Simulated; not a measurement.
# AgTeMo2, PBE: a self-consistent calculation at fixed positions

Program: an electronic-structure code (development build), plane waves with its own PAW datasets. The system is an isolated atom, molecule or cluster in a periodic box.

## Input

Lengths are in Å, energies in eV and positions fractional. Keys for the starting density, mixing and convergence are left out.

```yaml
crystal:
  lattice:
    - [12.72776, 0.0, 0.0]
    - [0.0, 13.283637, 0.0]
    - [0.0, 0.0, 14.406965]
  atoms:
    - { symbol: Ag, position: [0.577154169, 0.403170053, 0.371734392] }
    - { symbol: Te, position: [0.558176433, 0.596829947, 0.448264896] }
    - { symbol: Mo, position: [0.420778252, 0.456848598, 0.524750741] }
    - { symbol: Mo, position: [0.579221748, 0.522240176, 0.628265608] }
kpoints:
  mp_grid: { grid: [1, 1, 1], shift: [0.0, 0.0, 0.0] }
magnetization:
  spin_polarized: false
scf:
  occupations: { method: gaussian, width: 0.013 }
  lower_state_search: "off"
hamiltonian:
  pseudopotentials: { kind: paw }
  xc: pbe
basis:
  ecutwfc: 420
```

## Result

- Free energy: -24470.3582 eV per cell, -6117.5895 eV per atom (its zero depends on the PAW datasets)
- Energy extrapolated to zero smearing: -24470.3545 eV per cell
- Valence electrons: 63
- k-points at the start of the run: 1
- Spin: not polarised

Electrons near each atom are the smooth valence density's integral over a sphere (radii in Å: Ag 1.40, Te 1.40, Mo 1.40). The spheres may overlap, only waves up to 11 Å⁻¹ are summed, and the values aren't ionic charges.

| Atom | Electrons |
|---|---|
| Ag 1 | 17.88 |
| Te 2 | 14.05 |
| Mo 3 | 12.31 |
| Mo 4 | 12.31 |

Long-wave Fourier components of the smooth valence density, as its integral over the cell times exp(-iG·r), in electrons:

| h k l | d, Å | Re | Im |
|---|---|---|---|
| 0 0 1 | 14.407 | -50.5 | -6.61 |
| 0 1 0 | 13.284 | -54.3 | -3.36 |
| 1 0 0 | 12.728 | -54.6 | 14.1 |
| 0 1 1 | 9.766 | 38.0 | 4.65 |
| 0 1 -1 | 9.766 | 49.0 | -2.36 |
| 1 0 1 | 9.539 | 48.3 | -3.23 |
| 1 0 -1 | 9.539 | 39.4 | -15.3 |
| 1 1 0 | 9.190 | 46.3 | -8.84 |
| 1 -1 0 | 9.190 | 47.6 | -14.0 |
| 1 1 1 | 7.748 | -34.5 | 0.02 |
| 1 1 -1 | 7.748 | -37.8 | 13.1 |
| 1 -1 1 | 7.748 | -47.0 | 7.89 |
| 1 -1 -1 | 7.748 | -31.7 | 8.02 |
| 0 0 2 | 7.204 | 22.2 | 10.0 |

This state isn't known to be the ground state.
